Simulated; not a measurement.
# HgF6Bi, r2SCAN: a self-consistent calculation at fixed positions

Program: an electronic-structure code (development build), plane waves with its own PAW datasets. The cell is a known structure type with other elements put in, then strained and with its atoms displaced. It was generated, and needn't be a real material.

## Input

Lengths are in Å, energies in eV and positions fractional. Keys for the starting density, mixing and convergence are left out.

```yaml
crystal:
  lattice:
    - [3.757126, 2.19667, 2.6034]
    - [-3.739783, 2.175434, 2.596093]
    - [-0.009719, -4.369511, 2.597587]
  atoms:
    - { symbol: Hg, position: [0.504052, 0.484819, 0.443885] }
    - { symbol: F, position: [0.704086, 0.810778, 0.117479] }
    - { symbol: F, position: [0.127359, 0.662231, 0.785329] }
    - { symbol: F, position: [0.784312, 0.097292, 0.730682] }
    - { symbol: F, position: [0.315074, 0.236895, 0.900511] }
    - { symbol: F, position: [0.915361, 0.329857, 0.210009] }
    - { symbol: F, position: [0.186541, 0.83355, 0.274371] }
    - { symbol: Bi, position: [0.977145, 0.990137, 0.001303] }
kpoints:
  mp_grid: { grid: [4, 4, 4], shift: [0.0, 0.5, 0.0] }
magnetization:
  spin_polarized: false
scf:
  occupations: { method: fermi_dirac }
  lower_state_search: "off"
hamiltonian:
  pseudopotentials: { kind: paw }
  xc: r2scan
basis:
  ecutwfc: 500
```

## Result

- Free energy: -31091.6386 eV per cell, -3886.4548 eV per atom (its zero depends on the PAW datasets)
- Energy extrapolated to zero smearing: -31091.6050 eV per cell
- Valence electrons: 77
- k-points at the start of the run: 32
- Spin: not polarised

Electrons near each atom are the smooth valence density's integral over a sphere (radii in Å: Hg 1.40, F 0.96, Bi 1.40). The spheres may overlap, only waves up to 11 Å⁻¹ are summed, and the values aren't ionic charges.

| Atom | Electrons |
|---|---|
| Hg 1 | 18.20 |
| F 2 | 6.88 |
| F 3 | 6.66 |
| F 4 | 6.87 |
| F 5 | 6.65 |
| F 6 | 6.73 |
| F 7 | 6.75 |
| Bi 8 | 14.07 |

Long-wave Fourier components of the smooth valence density, as its integral over the cell times exp(-iG·r), in electrons:

| h k l | d, Å | Re | Im |
|---|---|---|---|
| 0 0 1 | 5.016 | 7.01 | -6.21 |
| 1 0 0 | 5.008 | 4.15 | 1.11 |
| 0 1 0 | 4.986 | -0.39 | 0.38 |
| 1 0 -1 | 3.785 | 18.2 | -2.06 |
| 0 1 -1 | 3.766 | 17.2 | -4.76 |
| 1 -1 0 | 3.748 | 16.6 | 2.36 |
| 1 1 0 | 3.352 | 22.2 | 8.08 |
| 1 0 1 | 3.344 | 22.7 | 3.07 |
| 0 1 1 | 3.344 | 25.8 | 5.45 |
| 1 1 -1 | 3.022 | 1.84 | 6.03 |
| 1 -1 -1 | 3.007 | 3.69 | 6.92 |
| 1 -1 1 | 2.998 | -0.63 | -0.95 |
| 1 1 1 | 2.599 | -26.1 | -1.64 |
| 0 0 2 | 2.508 | -1.63 | 6.54 |

This state isn't known to be the ground state.
